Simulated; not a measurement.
# O6NbLaBa2, r2SCAN: a self-consistent calculation at fixed positions

Program: an electronic-structure code (development build), plane waves with its own PAW datasets. The cell is strained, with displaced atoms. It was generated, and needn't be a real material.

## Input

Lengths are in Å, energies in eV and positions fractional. Keys for the starting density, mixing and convergence are left out.

```yaml
crystal:
  lattice:
    - [3.058816, 3.041103, 4.27196]
    - [3.053083, -3.032168, 4.269694]
    - [3.063932, 3.037951, -4.236192]
  atoms:
    - { symbol: O, position: [0.258341, 0.619812, 0.334549] }
    - { symbol: O, position: [0.710468, 0.404883, 0.712234] }
    - { symbol: Nb, position: [0.521837, 0.491058, 0.007389] }
    - { symbol: La, position: [0.996414, 0.51082, 0.483093] }
    - { symbol: Ba, position: [0.763782, 0.958125, 0.233067] }
    - { symbol: Ba, position: [0.253151, 0.015559, 0.74376] }
    - { symbol: O, position: [0.251038, 0.987266, 0.234954] }
    - { symbol: O, position: [0.216522, 0.530241, 0.766856] }
    - { symbol: O, position: [0.76603, 0.02405, 0.786073] }
    - { symbol: O, position: [0.780718, 0.43326, 0.180435] }
kpoints:
  mp_grid: { grid: [4, 4, 4], shift: [0.5, 0.5, 0.5] }
magnetization:
  spin_polarized: false
scf:
  occupations: { method: fermi_dirac }
  lower_state_search: "off"
hamiltonian:
  pseudopotentials: { kind: paw }
  xc: r2scan
basis:
  ecutwfc: 500
```

## Result

- Free energy: -26182.9077 eV per cell, -2618.2908 eV per atom (its zero depends on the PAW datasets)
- Energy extrapolated to zero smearing: -26182.9077 eV per cell
- Valence electrons: 80
- k-points at the start of the run: 32
- Spin: not polarised

Electrons near each atom are the smooth valence density's integral over a sphere (radii in Å: O 0.95, Nb 1.40, La 1.40, Ba 1.40). The spheres may overlap, only waves up to 11 Å⁻¹ are summed, and the values aren't ionic charges.

| Atom | Electrons |
|---|---|
| O 1 | 5.75 |
| O 2 | 5.81 |
| Nb 3 | 12.14 |
| La 4 | 8.59 |
| Ba 5 | 7.35 |
| Ba 6 | 7.38 |
| O 7 | 5.70 |
| O 8 | 5.69 |
| O 9 | 5.76 |
| O 10 | 5.82 |

Long-wave Fourier components of the smooth valence density, as the integral over the cell of the density times exp(-iG·r), in electrons:

| h k l | d, Å | Re | Im |
|---|---|---|---|
| 1 1 0 | 4.978 | 11.6 | -0.27 |
| 0 0 1 | 4.955 | 3.39 | -0.15 |
| 1 0 0 | 4.945 | -0.71 | 1.09 |
| 0 1 -1 | 4.941 | -6.58 | -2.42 |
| 1 0 1 | 4.314 | -13.1 | 4.64 |
| 0 1 0 | 4.306 | -12.2 | -0.01 |
| 1 1 -1 | 4.254 | 16.0 | -3.10 |
| 1 1 1 | 3.058 | 4.07 | -1.47 |
| 1 -1 1 | 3.037 | 8.42 | -0.72 |
| 2 1 0 | 3.035 | -12.4 | 4.83 |
| 1 2 -1 | 3.031 | -13.3 | -0.36 |
| 0 1 -2 | 3.023 | -8.73 | -0.20 |
| 1 0 -1 | 3.022 | -7.88 | 5.40 |
| 2 1 1 | 2.606 | -12.7 | 2.99 |

This state isn't known to be the ground state.
